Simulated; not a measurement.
# Fe2B2O6, a composed functional: a self-consistent calculation at fixed positions

Program: an electronic-structure code (development build), plane waves with its own PAW datasets. The cell is strained, with displaced atoms. It was generated, and needn't be a real material.

## Input

Lengths are in Å, energies in eV and positions fractional. Keys for the starting density, mixing and convergence are left out.

```yaml
crystal:
  lattice:
    - [4.591394, 0.031879, -0.037024]
    - [-2.268089, 3.955016, 0.071155]
    - [-0.057057, -2.583842, 4.910137]
  atoms:
    - { symbol: Fe, position: [0.996026, 0.99812, 0.004895] }
    - { symbol: Fe, position: [0.492958, 0.013756, 0.505816] }
    - { symbol: B, position: [0.255196, 0.495849, 0.734109] }
    - { symbol: B, position: [0.737482, 0.492868, 0.238936] }
    - { symbol: O, position: [0.56524, 0.52072, 0.750384] }
    - { symbol: O, position: [0.266219, 0.830656, 0.755124] }
    - { symbol: O, position: [0.977654, 0.220238, 0.755728] }
    - { symbol: O, position: [0.457926, 0.506043, 0.257696] }
    - { symbol: O, position: [0.750462, 0.210344, 0.240503] }
    - { symbol: O, position: [0.051495, 0.789865, 0.238281] }
kpoints:
  mp_grid: { grid: [5, 5, 4], shift: [0.5, 0.0, 0.5] }
magnetization:
  spin_polarized: false
scf:
  occupations: { method: cold, width: 0.0568 }
  lower_state_search: "off"
hamiltonian:
  pseudopotentials: { kind: paw }
  xc: { exchange: { rpbe: 0.73, slater: 0.27 }, correlation: pbe }
basis:
  ecutwfc: 420
```

## Result

- Free energy: -12608.2978 eV per cell, -1260.8298 eV per atom (its zero depends on the PAW datasets)
- Energy extrapolated to zero smearing: -12608.2965 eV per cell
- Valence electrons: 74
- k-points at the start of the run: 50
- Spin: not polarised

Electrons near each atom are the smooth valence density's integral over a sphere (radii in Å: Fe 1.40, B 1.15, O 0.95). The spheres may overlap, only waves up to 11 Å⁻¹ are summed, and the values aren't ionic charges.

| Atom | Electrons |
|---|---|
| Fe 1 | 15.98 |
| Fe 2 | 15.83 |
| B 3 | 5.23 |
| B 4 | 5.67 |
| O 5 | 5.84 |
| O 6 | 5.76 |
| O 7 | 5.86 |
| O 8 | 5.86 |
| O 9 | 5.87 |
| O 10 | 5.81 |

Long-wave Fourier components of the smooth valence density, as its integral over the cell times exp(-iG·r), in electrons:

| h k l | d, Å | Re | Im |
|---|---|---|---|
| 0 0 1 | 4.944 | 0.79 | 0.08 |
| 1 0 0 | 3.860 | -0.41 | -0.41 |
| 1 -1 0 | 3.843 | 0.27 | -2.09 |
| 0 1 -1 | 3.810 | 0.50 | 0.24 |
| 0 1 0 | 3.539 | 17.4 | -0.74 |
| 1 0 -1 | 3.521 | 17.9 | 1.97 |
| 1 -1 1 | 3.448 | 16.9 | 1.35 |
| 1 -1 -1 | 2.740 | 25.9 | 1.15 |
| 1 0 1 | 2.718 | 27.5 | 0.28 |
| 0 1 -2 | 2.675 | 26.2 | 0.74 |
| 0 0 2 | 2.472 | -4.65 | -1.76 |
| 0 1 1 | 2.407 | 0.49 | 1.75 |
| 1 0 -2 | 2.383 | -0.20 | 0.41 |
| 1 -1 2 | 2.342 | -0.79 | -0.01 |

This state isn't known to be the ground state.
